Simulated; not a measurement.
# N6La3V2, PBE with spin-orbit coupling: a self-consistent calculation at fixed positions

Program: an electronic-structure code (development build), plane waves with its own PAW datasets. The cell matches entry 1533194 of the Crystallography Open Database, at 0.974 times its volume per atom.

## Input

Lengths are in Å, energies in eV and positions fractional. Keys for the starting density, mixing and convergence are left out.

```yaml
crystal:
  lattice:
    - [0.0, 3.871332, 0.0]
    - [3.871332, 0.0, 0.0]
    - [1.935666, 1.935666, -10.020356]
  atoms:
    - { symbol: "N", position: [0.9129, 0.4129, 0.1742] }
    - { symbol: "N", position: [0.4129, 0.9129, 0.1742] }
    - { symbol: "N", position: [0.0871, 0.5871, 0.8258] }
    - { symbol: "N", position: [0.5871, 0.0871, 0.8258] }
    - { symbol: La, position: [0.0, 0.0, 0.0] }
    - { symbol: V, position: [0.3977, 0.3977, 0.2046] }
    - { symbol: V, position: [0.6023, 0.6023, 0.7954] }
    - { symbol: "N", position: [0.3051, 0.3051, 0.3898] }
    - { symbol: "N", position: [0.6949, 0.6949, 0.6102] }
    - { symbol: La, position: [0.8195, 0.8195, 0.361] }
    - { symbol: La, position: [0.1805, 0.1805, 0.639] }
kpoints:
  mp_grid: { grid: [5, 5, 2], shift: [0.0, 0.0, 0.5] }
magnetization:
  noncollinear: true
  spin_orbit: true
scf:
  occupations: { method: gaussian, width: 0.0789 }
hamiltonian:
  pseudopotentials: { kind: paw_fr }
  xc: pbe
basis:
  ecutwfc: 420
```

## Result

- Free energy: -26909.4709 eV per cell, -2446.3155 eV per atom (its zero depends on the PAW datasets)
- Energy extrapolated to zero smearing: -26909.4599 eV per cell
- Valence electrons: 89
- k-points at the start of the run: 15
- Spin: spinor wavefunctions, with every site's spin moment under 0.01 μB

Electrons near each atom are the smooth valence density's integral over a sphere (radii in Å: N 1.02, La 1.40, V 1.40). The spheres may overlap, only waves up to 11 Å⁻¹ are summed, and the values aren't ionic charges.

| Atom | Electrons |
|---|---|
| N 1 | 4.92 |
| N 2 | 4.92 |
| N 3 | 4.92 |
| N 4 | 4.92 |
| La 5 | 8.32 |
| V 6 | 13.42 |
| V 7 | 13.42 |
| N 8 | 4.84 |
| N 9 | 4.84 |
| La 10 | 8.29 |
| La 11 | 8.29 |

Long-wave Fourier components of the smooth valence density, as its integral over the cell times exp(-iG·r), in electrons:

| h k l | d, Å | Re | Im |
|---|---|---|---|
| 0 0 1 | 10.020 | 5.59 | 0.00 |
| 0 0 2 | 5.010 | -22.1 | 0.00 |
| 0 1 0 | 3.801 | -7.49 | 0.00 |
| 0 1 1 | 3.801 | -7.49 | 0.00 |
| 1 0 0 | 3.801 | -7.49 | 0.00 |
| 1 0 1 | 3.801 | -7.49 | 0.00 |
| 0 1 2 | 3.349 | 8.28 | 0.00 |
| 0 1 -1 | 3.349 | 8.28 | 0.00 |
| 1 0 2 | 3.349 | 8.28 | 0.00 |
| 1 0 -1 | 3.349 | 8.28 | 0.00 |
| 0 0 3 | 3.340 | -11.5 | 0.00 |
| 0 1 3 | 2.785 | 18.5 | 0.00 |
| 0 1 -2 | 2.785 | 18.5 | 0.00 |
| 1 0 3 | 2.785 | 18.5 | 0.00 |

This state isn't known to be the ground state.
